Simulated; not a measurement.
# PC2H5, a composed functional: a self-consistent calculation at fixed positions

Program: an electronic-structure code (development build), plane waves with its own PAW datasets. The system is an isolated atom, molecule or cluster in a periodic box.

## Input

Lengths are in Å, energies in eV and positions fractional. Keys for the starting density, mixing and convergence are left out.

```yaml
crystal:
  lattice:
    - [11.233866, 0.0, 0.0]
    - [0.0, 9.88579, 0.0]
    - [0.0, 0.0, 10.114085]
  atoms:
    - { symbol: P, position: [0.40107093, 0.629444865, 0.470385922] }
    - { symbol: C, position: [0.5317325, 0.567990298, 0.438341093] }
    - { symbol: C, position: [0.583608337, 0.458001392, 0.532579347] }
    - { symbol: H, position: [0.326088124, 0.58385464, 0.580406439] }
    - { symbol: H, position: [0.577538911, 0.606693978, 0.362190973] }
    - { symbol: H, position: [0.566386132, 0.497310561, 0.637809027] }
    - { symbol: H, position: [0.673911876, 0.450713107, 0.515070356] }
    - { symbol: H, position: [0.536367392, 0.370555135, 0.513684666] }
kpoints:
  mp_grid: { grid: [1, 1, 1], shift: [0.0, 0.0, 0.0] }
magnetization:
  spin_polarized: true
scf:
  occupations: { method: fermi_dirac }
hamiltonian:
  pseudopotentials: { kind: paw }
  xc: { exchange: r2scan, correlation: pbe }
total_charge: 1
basis:
  ecutwfc: 500
```

## Result

- Free energy: -1334.7790 eV per cell, -166.8474 eV per atom (its zero depends on the PAW datasets)
- Energy extrapolated to zero smearing: -1334.7789 eV per cell
- Valence electrons: 17
- k-points at the start of the run: 1
- Spin: collinear
- Total spin moment of the cell: about 1.0 μB

Electrons near each atom are the smooth valence density's integral over a sphere (radii in Å: P 1.39, C 1.06, H 0.66). The spheres may overlap, only waves up to 11 Å⁻¹ are summed, and the values aren't ionic charges. The spin moments are the program's own, from other spheres that don't overlap.

| Atom | Electrons | Spin moment, μB |
|---|---|---|
| P 1 | 4.89 | 0.12 |
| C 2 | 4.39 | -0.01 |
| C 3 | 4.64 | 0.01 |
| H 4 | 0.65 | 0.07 |
| H 5 | 0.97 | 0.00 |
| H 6 | 0.80 | 0.00 |
| H 7 | 0.94 | 0.01 |
| H 8 | 0.94 | 0.00 |

Long-wave Fourier components of the smooth valence density, as its integral over the cell times exp(-iG·r), in electrons:

| h k l | d, Å | Re | Im |
|---|---|---|---|
| 1 0 0 | 11.234 | -13.8 | 1.23 |
| 0 0 1 | 10.114 | -15.0 | -0.81 |
| 0 1 0 | 9.886 | -13.7 | 3.59 |
| 1 0 1 | 7.516 | 11.9 | -0.13 |
| 1 0 -1 | 7.516 | 12.4 | -1.99 |
| 1 1 0 | 7.421 | 13.5 | -4.61 |
| 1 -1 0 | 7.421 | 8.89 | 1.10 |
| 0 1 1 | 7.070 | 13.6 | -2.59 |
| 0 1 -1 | 7.070 | 10.6 | -3.38 |
| 1 1 1 | 5.983 | -13.1 | 3.66 |
| 1 1 -1 | 5.983 | -10.8 | 4.16 |
| 1 -1 1 | 5.983 | -6.05 | -1.69 |
| 1 -1 -1 | 5.983 | -9.27 | 0.03 |
| 2 0 0 | 5.617 | 6.93 | -2.69 |

This state isn't known to be the ground state.
